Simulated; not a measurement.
# FeSi2, r2SCAN: a self-consistent calculation at fixed positions

Program: an electronic-structure code (development build), plane waves with its own PAW datasets. The cell matches entry 9015519 of the Crystallography Open Database, at 1.025 times its volume per atom.

## Input

Lengths are in Å, energies in eV and positions fractional. Keys for the starting density, mixing and convergence are left out.

```yaml
crystal:
  lattice:
    - [2.74760405, 0.0, 0.0]
    - [0.0, 2.74760405, 0.0]
    - [0.0, 0.0, 5.24515093]
  atoms:
    - { symbol: Fe, position: [0.5, 0.5, 0.0] }
    - { symbol: Si, position: [0.0, 0.0, 0.2713] }
    - { symbol: Si, position: [0.0, 0.0, 0.7287] }
kpoints:
  mp_grid: { grid: [7, 7, 4], shift: [0.5, 0.5, 0.5] }
magnetization:
  spin_polarized: false
scf:
  occupations: { method: cold, width: 0.0206 }
  lower_state_search: "off"
hamiltonian:
  pseudopotentials: { kind: paw }
  xc: r2scan
basis:
  ecutwfc: 500
```

## Result

- Free energy: -5764.5287 eV per cell, -1921.5096 eV per atom (its zero depends on the PAW datasets)
- Energy extrapolated to zero smearing: -5764.5286 eV per cell
- Valence electrons: 24
- k-points at the start of the run: 20
- Spin: not polarised

Electrons near each atom are the smooth valence density's integral over a sphere (radii in Å: Fe 1.40, Si 1.40). The spheres may overlap, only waves up to 11 Å⁻¹ are summed, and the values aren't ionic charges.

| Atom | Electrons |
|---|---|
| Fe 1 | 16.49 |
| Si 2 | 3.65 |
| Si 3 | 3.65 |

Long-wave Fourier components of the smooth valence density, as its integral over the cell times exp(-iG·r), in electrons:

| h k l | d, Å | Re | Im |
|---|---|---|---|
| 0 0 1 | 5.245 | 13.5 | 0.00 |
| 0 1 0 | 2.748 | -9.37 | 0.00 |
| 1 0 0 | 2.748 | -9.37 | 0.00 |
| 0 0 2 | 2.623 | 9.32 | 0.00 |
| 0 1 1 | 2.434 | -10.1 | 0.00 |
| 0 1 -1 | 2.434 | -10.1 | 0.00 |
| 1 0 1 | 2.434 | -10.1 | 0.00 |
| 1 0 -1 | 2.434 | -10.1 | 0.00 |
| 1 1 0 | 1.943 | 8.15 | 0.00 |
| 1 -1 0 | 1.943 | 8.15 | 0.00 |
| 0 1 2 | 1.897 | -7.67 | 0.00 |
| 0 1 -2 | 1.897 | -7.67 | 0.00 |
| 1 0 2 | 1.897 | -7.67 | 0.00 |
| 1 0 -2 | 1.897 | -7.67 | 0.00 |

This state isn't known to be the ground state.
